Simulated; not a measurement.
# Zn2Pb2Ca, PBE: a self-consistent calculation at fixed positions

Program: an electronic-structure code (development build), plane waves with its own PAW datasets. The cell is a known structure type with other elements put in, then strained and with its atoms displaced. It was generated, and needn't be a real material.

## Input

Lengths are in Å, energies in eV and positions fractional. Keys for the starting density, mixing and convergence are left out.

```yaml
crystal:
  lattice:
    - [2.224664, 3.857773, -0.010818]
    - [-2.234286, 3.863329, -0.046409]
    - [0.060254, -0.055934, 7.429715]
  atoms:
    - { symbol: Zn, position: [0.402263, 0.33023, 0.618968] }
    - { symbol: Zn, position: [0.708446, 0.717552, 0.35377] }
    - { symbol: Pb, position: [0.401028, 0.300437, 0.299053] }
    - { symbol: Pb, position: [0.641482, 0.653135, 0.753221] }
    - { symbol: Ca, position: [0.974752, 0.032398, 0.012643] }
kpoints:
  mp_grid: { grid: [5, 5, 3], shift: [0.0, 0.5, 0.5] }
magnetization:
  spin_polarized: false
scf:
  occupations: { method: fermi_dirac }
  lower_state_search: "off"
hamiltonian:
  pseudopotentials: { kind: paw }
  xc: pbe
basis:
  ecutwfc: 420
```

## Result

- Free energy: -32266.2152 eV per cell, -6453.2430 eV per atom (its zero depends on the PAW datasets)
- Energy extrapolated to zero smearing: -32266.1674 eV per cell
- Valence electrons: 62
- k-points at the start of the run: 38
- Spin: not polarised

Electrons near each atom are the smooth valence density's integral over a sphere (radii in Å: Zn 1.40, Pb 1.40, Ca 1.40). The spheres may overlap, only waves up to 11 Å⁻¹ are summed, and the values aren't ionic charges.

| Atom | Electrons |
|---|---|
| Zn 1 | 11.49 |
| Zn 2 | 11.41 |
| Pb 3 | 12.39 |
| Pb 4 | 12.21 |
| Ca 5 | 8.42 |

Long-wave Fourier components of the smooth valence density, as its integral over the cell times exp(-iG·r), in electrons:

| h k l | d, Å | Re | Im |
|---|---|---|---|
| 0 0 1 | 7.428 | -9.76 | -1.40 |
| 0 1 0 | 3.865 | -8.23 | -1.61 |
| 1 1 0 | 3.860 | -8.25 | 4.86 |
| 1 0 0 | 3.857 | -17.1 | 6.58 |
| 0 0 2 | 3.714 | -11.8 | 4.29 |
| 0 1 -1 | 3.459 | 13.5 | 6.15 |
| 1 1 -1 | 3.446 | 5.82 | -12.4 |
| 1 0 1 | 3.432 | 14.0 | -1.21 |
| 1 0 -1 | 3.414 | 15.5 | 3.56 |
| 1 1 1 | 3.405 | 18.9 | -1.66 |
| 0 1 1 | 3.399 | 8.58 | -2.52 |
| 0 1 -2 | 2.707 | 21.7 | -4.03 |
| 1 1 -2 | 2.697 | 2.45 | 10.5 |
| 1 0 2 | 2.684 | 3.81 | -3.17 |

This state isn't known to be the ground state.
